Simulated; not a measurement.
# Ge2Y2Au2Si, a composed functional: a self-consistent calculation at fixed positions

Program: an electronic-structure code (development build), plane waves with its own PAW datasets. The cell is a crystal's, with a point defect. It was generated, and needn't be a real material.

## Input

Lengths are in Å, energies in eV and positions fractional. Keys for the starting density, mixing and convergence are left out.

```yaml
crystal:
  lattice:
    - [2.244052, 3.911185, 0.046892]
    - [-2.432215, 4.019821, 0.029914]
    - [0.027002, 0.070527, 7.574046]
  atoms:
    - { symbol: Ge, position: [0.699709, 0.604124, 0.46577] }
    - { symbol: Ge, position: [0.326318, 0.318248, 0.969579] }
    - { symbol: "Y", position: [0.966301, 0.006138, 0.252736] }
    - { symbol: "Y", position: [0.036817, 0.99878, 0.753774] }
    - { symbol: Au, position: [0.650414, 0.650037, 0.074263] }
    - { symbol: Au, position: [0.277802, 0.414207, 0.542782] }
    - { symbol: Si, position: [0.616379, 0.587471, 0.743006] }
kpoints:
  mp_grid: { grid: [5, 5, 3], shift: [0.5, 0.0, 0.5] }
magnetization:
  spin_polarized: false
scf:
  occupations: { method: fermi_dirac, width: 0.1423 }
  lower_state_search: "off"
hamiltonian:
  pseudopotentials: { kind: paw }
  xc:
    exchange: { pbe: { weight: 1.0, kappa: 1.148, mu: 0.1471 } }
    correlation: pbe
basis:
  ecutwfc: 420
```

## Result

- Free energy: -42828.5257 eV per cell, -6118.3608 eV per atom (its zero depends on the PAW datasets)
- Energy extrapolated to zero smearing: -42828.4135 eV per cell
- Valence electrons: 92
- k-points at the start of the run: 38
- Spin: not polarised

Electrons near each atom are the smooth valence density's integral over a sphere (radii in Å: Ge 1.40, Y 1.40, Au 1.40, Si 1.40). The spheres may overlap, only waves up to 11 Å⁻¹ are summed, and the values aren't ionic charges.

| Atom | Electrons |
|---|---|
| Ge 1 | 13.39 |
| Ge 2 | 12.84 |
| Y 3 | 8.82 |
| Y 4 | 9.26 |
| Au 5 | 17.95 |
| Au 6 | 18.05 |
| Si 7 | 4.03 |

Long-wave Fourier components of the smooth valence density, as its integral over the cell times exp(-iG·r), in electrons:

| h k l | d, Å | Re | Im |
|---|---|---|---|
| 0 0 1 | 7.573 | -1.26 | -0.18 |
| 0 1 0 | 4.110 | -22.2 | 1.77 |
| 1 1 0 | 3.962 | -5.96 | -4.29 |
| 1 0 0 | 3.944 | -7.47 | -0.62 |
| 0 0 2 | 3.786 | 24.9 | -9.33 |
| 0 1 1 | 3.617 | 16.9 | 0.67 |
| 0 1 -1 | 3.608 | -0.73 | 0.38 |
| 1 1 1 | 3.538 | -10.6 | -4.68 |
| 1 0 1 | 3.522 | 7.73 | 4.62 |
| 1 1 -1 | 3.483 | 6.50 | -5.91 |
| 1 0 -1 | 3.475 | -19.9 | 1.54 |
| 0 1 2 | 2.789 | -25.7 | 3.41 |
| 0 1 -2 | 2.781 | -35.9 | -8.38 |
| 1 1 2 | 2.764 | -25.2 | 4.14 |

This state isn't known to be the ground state.
